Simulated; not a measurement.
# As2Mn2Na2F2S2Pr2, PBE: a self-consistent calculation at fixed positions

Program: an electronic-structure code (development build), plane waves with its own PAW datasets. The cell is a stack of two films. It was generated, and needn't be a real material.

## Input

Lengths are in Å, energies in eV and positions fractional. Keys for the starting density, mixing and convergence are left out.

```yaml
crystal:
  lattice:
    - [4.186306, 0.032874, -0.031771]
    - [0.032874, 4.169168, -0.0506]
    - [-0.114712, -0.182692, 14.729943]
  atoms:
    - { symbol: As, position: [0.983543, 0.90825, 0.472321] }
    - { symbol: As, position: [0.489135, 0.399085, 0.253451] }
    - { symbol: Mn, position: [0.978373, 0.400189, 0.362638] }
    - { symbol: Mn, position: [0.486787, 0.903425, 0.363324] }
    - { symbol: Na, position: [0.989927, 0.90276, 0.180104] }
    - { symbol: Na, position: [0.48591, 0.397305, 0.037381] }
    - { symbol: F, position: [0.420131, 0.140903, 0.767372] }
    - { symbol: F, position: [0.917896, 0.645953, 0.76738] }
    - { symbol: S, position: [0.927997, 0.160425, 0.61165] }
    - { symbol: S, position: [0.423373, 0.647251, 0.921286] }
    - { symbol: Pr, position: [0.924999, 0.150335, 0.868275] }
    - { symbol: Pr, position: [0.425741, 0.641331, 0.664865] }
kpoints:
  mp_grid: { grid: [4, 4, 2], shift: [0.5, 0.0, 0.5] }
magnetization:
  spin_polarized: false
scf:
  occupations: { method: fermi_dirac }
  lower_state_search: "off"
hamiltonian:
  pseudopotentials: { kind: paw }
  xc: pbe
basis:
  ecutwfc: 420
```

## Result

- Free energy: -37778.6474 eV per cell, -3148.2206 eV per atom (its zero depends on the PAW datasets)
- Energy extrapolated to zero smearing: -37777.9096 eV per cell
- Valence electrons: 130
- k-points at the start of the run: 16
- Spin: not polarised

Electrons near each atom are the smooth valence density's integral over a sphere (radii in Å: As 1.40, Mn 1.40, Na 1.40, F 0.96, S 1.32, Pr 1.40). The spheres may overlap, only waves up to 11 Å⁻¹ are summed, and the values aren't ionic charges.

| Atom | Electrons |
|---|---|
| As 1 | 14.10 |
| As 2 | 14.02 |
| Mn 3 | 14.20 |
| Mn 4 | 14.20 |
| Na 5 | 8.25 |
| Na 6 | 8.77 |
| F 7 | 6.71 |
| F 8 | 6.71 |
| S 9 | 5.40 |
| S 10 | 5.45 |
| Pr 11 | 10.34 |
| Pr 12 | 10.31 |

Long-wave Fourier components of the smooth valence density, as its integral over the cell times exp(-iG·r), in electrons:

| h k l | d, Å | Re | Im |
|---|---|---|---|
| 0 0 1 | 14.725 | -17.4 | -9.54 |
| 0 0 2 | 7.363 | -18.5 | 26.3 |
| 0 0 3 | 4.909 | 10.6 | -8.16 |
| 1 0 0 | 4.186 | -0.27 | 0.83 |
| 0 1 0 | 4.168 | 0.04 | -1.32 |
| 1 0 -1 | 4.042 | -13.0 | -5.28 |
| 0 1 -1 | 4.036 | -7.54 | -13.7 |
| 1 0 1 | 4.010 | -12.4 | 3.74 |
| 0 1 1 | 3.985 | -14.2 | -7.42 |
| 0 0 4 | 3.681 | -4.12 | 2.81 |
| 0 1 -2 | 3.666 | 5.12 | -0.65 |
| 1 0 -2 | 3.663 | 16.1 | -5.68 |
| 1 0 2 | 3.615 | 7.92 | 8.42 |
| 0 1 2 | 3.590 | 14.4 | 10.3 |

This state isn't known to be the ground state.
